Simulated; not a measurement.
# RuNb, a composed functional: a self-consistent calculation at fixed positions

Program: an electronic-structure code (development build), plane waves with its own PAW datasets. The cell matches entry 1523016 of the Crystallography Open Database, at 1.049 times its volume per atom.

## Input

Lengths are in Å, energies in eV and positions fractional. Keys for the starting density, mixing and convergence are left out.

```yaml
crystal:
  lattice:
    - [3.102356, 0.0, 0.0]
    - [0.0, 3.102356, 0.0]
    - [0.0, 0.0, 3.463095]
  atoms:
    - { symbol: Ru, position: [0.5, 0.5, 0.5] }
    - { symbol: Nb, position: [0.0, 0.0, 0.0] }
kpoints:
  mp_grid: { grid: [4, 4, 4], shift: [0, 0, 0] }
magnetization:
  spin_polarized: false
scf:
  occupations: { method: fermi_dirac, width: 0.0162 }
hamiltonian:
  pseudopotentials: { kind: paw }
  xc:
    exchange: pbe
    correlation: pbe
    exx: { coeff: 0.155, omega: 0.328 }
basis:
  ecutwfc: 420
```

## Result

The hybrid ran on the mesh above. Its free energy and density were then corrected to a 6×6×5 mesh, by adding the change that a PBE run showed between the two meshes.

- Free energy: -10433.6611 eV per cell, -5216.8306 eV per atom (its zero depends on the PAW datasets)
- Valence electrons: 29
- k-points at the start of the run: 18
- Spin: not polarised

Electrons near each atom are the smooth valence density's integral over a sphere (radii in Å: Ru 1.40, Nb 1.40). The spheres may overlap, only waves up to 11 Å⁻¹ are summed, and the values aren't ionic charges.

| Atom | Electrons |
|---|---|
| Ru 1 | 15.23 |
| Nb 2 | 11.30 |

Long-wave Fourier components of the smooth valence density, as its integral over the cell times exp(-iG·r), in electrons:

| h k l | d, Å | Re | Im |
|---|---|---|---|
| 0 0 1 | 3.463 | -3.07 | 0.00 |
| 0 1 0 | 3.102 | -2.99 | 0.00 |
| 1 0 0 | 3.102 | -2.99 | 0.00 |
| 0 1 1 | 2.311 | 11.8 | 0.00 |
| 0 1 -1 | 2.311 | 11.8 | 0.00 |
| 1 0 1 | 2.311 | 11.8 | 0.00 |
| 1 0 -1 | 2.311 | 11.8 | 0.00 |
| 1 1 0 | 2.194 | 11.0 | 0.00 |
| 1 -1 0 | 2.194 | 11.0 | 0.00 |
| 1 1 1 | 1.853 | -1.82 | 0.00 |
| 1 1 -1 | 1.853 | -1.82 | 0.00 |
| 1 -1 1 | 1.853 | -1.82 | 0.00 |
| 1 -1 -1 | 1.853 | -1.82 | 0.00 |
| 0 0 2 | 1.732 | 6.97 | 0.00 |

This state isn't known to be the ground state.
